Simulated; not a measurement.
# CuF3Na, PBE +U: a self-consistent calculation at fixed positions

Program: an electronic-structure code (development build), plane waves with its own PAW datasets. The cell is a known structure type with other elements put in, at an estimated volume. It was generated, and needn't be a real material.

## Input

Lengths are in Å, energies in eV and positions fractional. Keys for the starting density, mixing and convergence are left out.

```yaml
crystal:
  lattice:
    - [4.18689166, 0.0, 0.0]
    - [0.0, 4.18689166, 0.0]
    - [0.0, 0.0, 4.18689166]
  atoms:
    - { symbol: Cu, position: [0.0, 0.0, 0.0], spin: 1.0 }
    - { symbol: F, position: [0.5, 0.0, 0.0] }
    - { symbol: F, position: [0.0, 0.5, 0.0] }
    - { symbol: F, position: [0.0, 0.0, 0.5] }
    - { symbol: Na, position: [0.5, 0.5, 0.5] }
kpoints:
  mp_grid: { grid: [4, 4, 4], shift: [0.5, 0.5, 0.5] }
magnetization:
  spin_polarized: true
scf:
  occupations: { method: fermi_dirac, width: 0.0317 }
hamiltonian:
  pseudopotentials: { kind: paw }
  xc: pbe
  hubbard:
    projectors: all-electron-ortho-atomic
    sites: [{ species: Cu, l: d, u_eff: 5.39 }]
basis:
  ecutwfc: 420
```

## Result

- Free energy: -10536.9588 eV per cell, -2107.3918 eV per atom (its zero depends on the PAW datasets)
- Energy extrapolated to zero smearing: -10536.9588 eV per cell
- Valence electrons: 49
- k-points at the start of the run: 32 (the crystal's symmetry wasn't imposed)
- Spin: collinear
- Total spin moment of the cell: about 1.0 μB

Electrons near each atom are the smooth valence density's integral over a sphere (radii in Å: Cu 1.40, F 0.96, Na 1.40). The spheres may overlap, only waves up to 11 Å⁻¹ are summed, and the values aren't ionic charges. The spin moments are the program's own, from other spheres that don't overlap.

| Atom | Electrons | Spin moment, μB |
|---|---|---|
| Cu 1 | 18.24 | 0.84 |
| F 2 | 6.69 | 0.03 |
| F 3 | 6.69 | 0.03 |
| F 4 | 6.68 | 0.08 |
| Na 5 | 7.99 | 0.00 |

Eigenvalues of the Hubbard occupation matrices (spin up; spin down):

- Cu 1 3d: 0.99 0.99 1.00 1.00 1.00; 0.17 0.99 1.00 1.00 1.00

Long-wave Fourier components of the smooth valence density, as the integral over the cell of the density times exp(-iG·r), in electrons:

| h k l | d, Å | Re | Im |
|---|---|---|---|
| 0 0 1 | 4.187 | 15.0 | 0.00 |
| 0 1 0 | 4.187 | 14.9 | 0.00 |
| 1 0 0 | 4.187 | 14.9 | 0.00 |
| 0 1 1 | 2.961 | 15.4 | 0.00 |
| 0 1 -1 | 2.961 | 15.4 | 0.00 |
| 1 0 1 | 2.961 | 15.4 | 0.00 |
| 1 0 -1 | 2.961 | 15.4 | 0.00 |
| 1 1 0 | 2.961 | 15.3 | 0.00 |
| 1 -1 0 | 2.961 | 15.3 | 0.00 |
| 1 1 1 | 2.417 | -7.43 | 0.00 |
| 1 1 -1 | 2.417 | -7.43 | 0.00 |
| 1 -1 1 | 2.417 | -7.43 | 0.00 |
| 1 -1 -1 | 2.417 | -7.43 | 0.00 |
| 0 0 2 | 2.093 | 29.9 | 0.00 |

This state isn't known to be the ground state.
